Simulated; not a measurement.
# Pt3Pb, r2SCANh: a self-consistent calculation at fixed positions

Program: an electronic-structure code (development build), plane waves with its own PAW datasets. The cell matches entry 1538799 of the Crystallography Open Database, at 1.052 times its volume per atom.

## Input

Lengths are in Å, energies in eV and positions fractional. Keys for the starting density, mixing and convergence are left out.

```yaml
crystal:
  lattice:
    - [4.114418, 0.0, 0.0]
    - [0.0, 4.114418, 0.0]
    - [0.0, 0.0, 4.114418]
  atoms:
    - { symbol: Pt, position: [0.0, 0.5, 0.5] }
    - { symbol: Pt, position: [0.5, 0.0, 0.5] }
    - { symbol: Pt, position: [0.5, 0.5, 0.0] }
    - { symbol: Pb, position: [0.0, 0.0, 0.0] }
kpoints:
  mp_grid: { grid: [3, 3, 3], shift: [0, 0, 0] }
magnetization:
  spin_polarized: false
scf:
  occupations: { method: fermi_dirac }
hamiltonian:
  pseudopotentials: { kind: paw }
  xc: r2scanh
basis:
  ecutwfc: 500
```

## Result

The hybrid ran on the mesh above. Its free energy and density were then corrected to a 5×5×5 mesh, by adding the change that an r2SCAN run showed between the two meshes.

- Free energy: -49526.4958 eV per cell, -12381.6240 eV per atom (its zero depends on the PAW datasets)
- Valence electrons: 68
- k-points at the start of the run: 4
- Spin: not polarised

Electrons near each atom are the smooth valence density's integral over a sphere (radii in Å: Pt 1.40, Pb 1.40). The spheres may overlap, only waves up to 11 Å⁻¹ are summed, and the values aren't ionic charges.

| Atom | Electrons |
|---|---|
| Pt 1 | 16.99 |
| Pt 2 | 16.99 |
| Pt 3 | 16.99 |
| Pb 4 | 12.11 |

Long-wave Fourier components of the smooth valence density, as its integral over the cell times exp(-iG·r), in electrons:

| h k l | d, Å | Re | Im |
|---|---|---|---|
| 0 0 1 | 4.114 | -3.97 | 0.00 |
| 0 1 0 | 4.114 | -3.97 | 0.00 |
| 1 0 0 | 4.114 | -3.97 | 0.00 |
| 0 1 1 | 2.909 | -3.36 | 0.00 |
| 0 1 -1 | 2.909 | -3.36 | 0.00 |
| 1 0 1 | 2.909 | -3.36 | 0.00 |
| 1 0 -1 | 2.909 | -3.36 | 0.00 |
| 1 1 0 | 2.909 | -3.36 | 0.00 |
| 1 -1 0 | 2.909 | -3.36 | 0.00 |
| 1 1 1 | 2.376 | 30.7 | 0.00 |
| 1 1 -1 | 2.376 | 30.7 | 0.00 |
| 1 -1 1 | 2.376 | 30.7 | 0.00 |
| 1 -1 -1 | 2.376 | 30.7 | 0.00 |
| 0 0 2 | 2.057 | 24.6 | 0.00 |

This state isn't known to be the ground state.
